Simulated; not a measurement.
# Sc10Pb6, r2SCAN: a self-consistent calculation at fixed positions

Program: an electronic-structure code (development build), plane waves with its own PAW datasets. The cell is strained, with displaced atoms. It was generated, and needn't be a real material.

## Input

Lengths are in Å, energies in eV and positions fractional. Keys for the starting density, mixing and convergence are left out.

```yaml
crystal:
  lattice:
    - [8.386992, 0.083915, 0.132943]
    - [-4.120824, 7.125405, 0.005156]
    - [0.096689, 0.060154, 6.149204]
  atoms:
    - { symbol: Sc, position: [0.330006, 0.68227, 0.97714] }
    - { symbol: Sc, position: [0.656891, 0.337286, 0.487691] }
    - { symbol: Sc, position: [0.710074, 0.362941, 0.983622] }
    - { symbol: Sc, position: [0.316491, 0.633332, 0.532472] }
    - { symbol: Pb, position: [0.631061, 0.030733, 0.241673] }
    - { symbol: Pb, position: [0.62923, 0.630703, 0.74815] }
    - { symbol: Pb, position: [0.996912, 0.596398, 0.263133] }
    - { symbol: Pb, position: [0.41107, 0.038932, 0.726593] }
    - { symbol: Pb, position: [0.405843, 0.385282, 0.235106] }
    - { symbol: Pb, position: [0.000744, 0.340255, 0.745135] }
    - { symbol: Sc, position: [0.251475, 0.011144, 0.252547] }
    - { symbol: Sc, position: [0.267651, 0.253322, 0.739956] }
    - { symbol: Sc, position: [0.026428, 0.272819, 0.210646] }
    - { symbol: Sc, position: [0.743076, 0.981282, 0.774537] }
    - { symbol: Sc, position: [0.795689, 0.779652, 0.225141] }
    - { symbol: Sc, position: [0.982845, 0.74938, 0.741115] }
kpoints:
  mp_grid: { grid: [3, 3, 3], shift: [0.5, 0.5, 0.5] }
magnetization:
  spin_polarized: false
scf:
  occupations: { method: fermi_dirac }
  lower_state_search: "off"
hamiltonian:
  pseudopotentials: { kind: paw }
  xc: r2scan
basis:
  ecutwfc: 500
```

## Result

- Free energy: -92937.2702 eV per cell, -5808.5794 eV per atom (its zero depends on the PAW datasets)
- Energy extrapolated to zero smearing: -92937.0923 eV per cell
- Valence electrons: 194
- k-points at the start of the run: 14
- Spin: not polarised

Electrons near each atom are the smooth valence density's integral over a sphere (radii in Å: Sc 1.40, Pb 1.40). The spheres may overlap, only waves up to 11 Å⁻¹ are summed, and the values aren't ionic charges.

| Atom | Electrons |
|---|---|
| Sc 1 | 9.51 |
| Sc 2 | 9.68 |
| Sc 3 | 9.62 |
| Sc 4 | 9.53 |
| Pb 5 | 12.33 |
| Pb 6 | 12.49 |
| Pb 7 | 12.44 |
| Pb 8 | 12.41 |
| Pb 9 | 12.40 |
| Pb 10 | 12.45 |
| Sc 11 | 9.44 |
| Sc 12 | 9.61 |
| Sc 13 | 9.51 |
| Sc 14 | 9.62 |
| Sc 15 | 9.40 |
| Sc 16 | 9.45 |

Long-wave Fourier components of the smooth valence density, as its integral over the cell times exp(-iG·r), in electrons:

| h k l | d, Å | Re | Im |
|---|---|---|---|
| 1 0 0 | 7.298 | -8.92 | 4.02 |
| 1 -1 0 | 7.174 | -8.10 | -1.79 |
| 0 1 0 | 7.165 | -12.7 | -7.14 |
| 0 0 1 | 6.146 | 2.53 | 3.75 |
| 1 0 1 | 4.790 | 2.56 | 0.17 |
| 0 1 1 | 4.710 | -1.66 | 2.00 |
| 1 -1 1 | 4.707 | -5.17 | 8.98 |
| 1 -1 -1 | 4.629 | 5.83 | 1.75 |
| 0 1 -1 | 4.621 | 4.40 | 0.15 |
| 1 0 -1 | 4.618 | 3.15 | 9.31 |
| 2 -1 0 | 4.191 | -5.80 | 3.92 |
| 1 1 0 | 4.186 | -16.0 | 5.82 |
| 1 -2 0 | 4.116 | -8.73 | -4.67 |
| 2 0 0 | 3.649 | -7.58 | 4.32 |

This state isn't known to be the ground state.
